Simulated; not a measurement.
# Ba3Zn2As4, PBE: a self-consistent calculation at fixed positions

Program: an electronic-structure code (development build), plane waves with its own PAW datasets. The cell is strained, with displaced atoms. It was generated, and needn't be a real material.

## Input

Lengths are in Å, energies in eV and positions fractional. Keys for the starting density, mixing and convergence are left out.

```yaml
crystal:
  lattice:
    - [0.001676, 4.376027, 0.109261]
    - [8.370942, -2.184862, -0.160899]
    - [2.894679, -0.16035, -6.702216]
  atoms:
    - { symbol: Ba, position: [0.189519, 0.30497, 0.36081] }
    - { symbol: Ba, position: [0.814327, 0.673357, 0.608397] }
    - { symbol: Ba, position: [0.987334, 0.985295, 0.984341] }
    - { symbol: Zn, position: [0.448018, 0.698455, 0.983853] }
    - { symbol: Zn, position: [0.66398, 0.340194, 0.075611] }
    - { symbol: As, position: [0.247502, 0.426925, 0.808943] }
    - { symbol: As, position: [0.744592, 0.608694, 0.191043] }
    - { symbol: As, position: [0.427312, 0.949733, 0.709888] }
    - { symbol: As, position: [0.468624, 0.026574, 0.319196] }
kpoints:
  mp_grid: { grid: [4, 3, 3], shift: [0.0, 0.5, 0.5] }
magnetization:
  spin_polarized: false
scf:
  occupations: { method: fermi_dirac }
  lower_state_search: "off"
hamiltonian:
  pseudopotentials: { kind: paw }
  xc: pbe
basis:
  ecutwfc: 420
```

## Result

- Free energy: -43915.2439 eV per cell, -4879.4715 eV per atom (its zero depends on the PAW datasets)
- Energy extrapolated to zero smearing: -43915.2271 eV per cell
- Valence electrons: 114
- k-points at the start of the run: 19
- Spin: not polarised

Electrons near each atom are the smooth valence density's integral over a sphere (radii in Å: Ba 1.40, Zn 1.40, As 1.40). The spheres may overlap, only waves up to 11 Å⁻¹ are summed, and the values aren't ionic charges.

| Atom | Electrons |
|---|---|
| Ba 1 | 7.46 |
| Ba 2 | 7.44 |
| Ba 3 | 7.47 |
| Zn 4 | 11.88 |
| Zn 5 | 11.26 |
| As 6 | 14.08 |
| As 7 | 14.57 |
| As 8 | 14.17 |
| As 9 | 14.03 |

Long-wave Fourier components of the smooth valence density, as its integral over the cell times exp(-iG·r), in electrons:

| h k l | d, Å | Re | Im |
|---|---|---|---|
| 0 1 0 | 7.642 | -4.32 | 6.14 |
| 0 0 1 | 6.659 | 18.2 | -3.33 |
| 0 1 1 | 6.506 | -21.5 | 4.61 |
| 0 1 -1 | 4.236 | -9.15 | 1.22 |
| 1 0 0 | 4.226 | -27.4 | -2.02 |
| 1 -1 0 | 4.181 | -1.22 | -3.85 |
| 0 2 1 | 4.119 | -25.1 | 9.86 |
| 1 -1 -1 | 3.825 | 28.4 | 7.76 |
| 0 2 0 | 3.821 | 16.4 | 3.75 |
| 1 0 1 | 3.679 | 18.3 | 8.48 |
| 0 1 2 | 3.646 | 7.46 | 10.0 |
| 1 0 -1 | 3.467 | -25.3 | 3.75 |
| 1 -2 -1 | 3.375 | 21.4 | -0.58 |
| 1 1 0 | 3.352 | -19.8 | -13.9 |

This state isn't known to be the ground state.
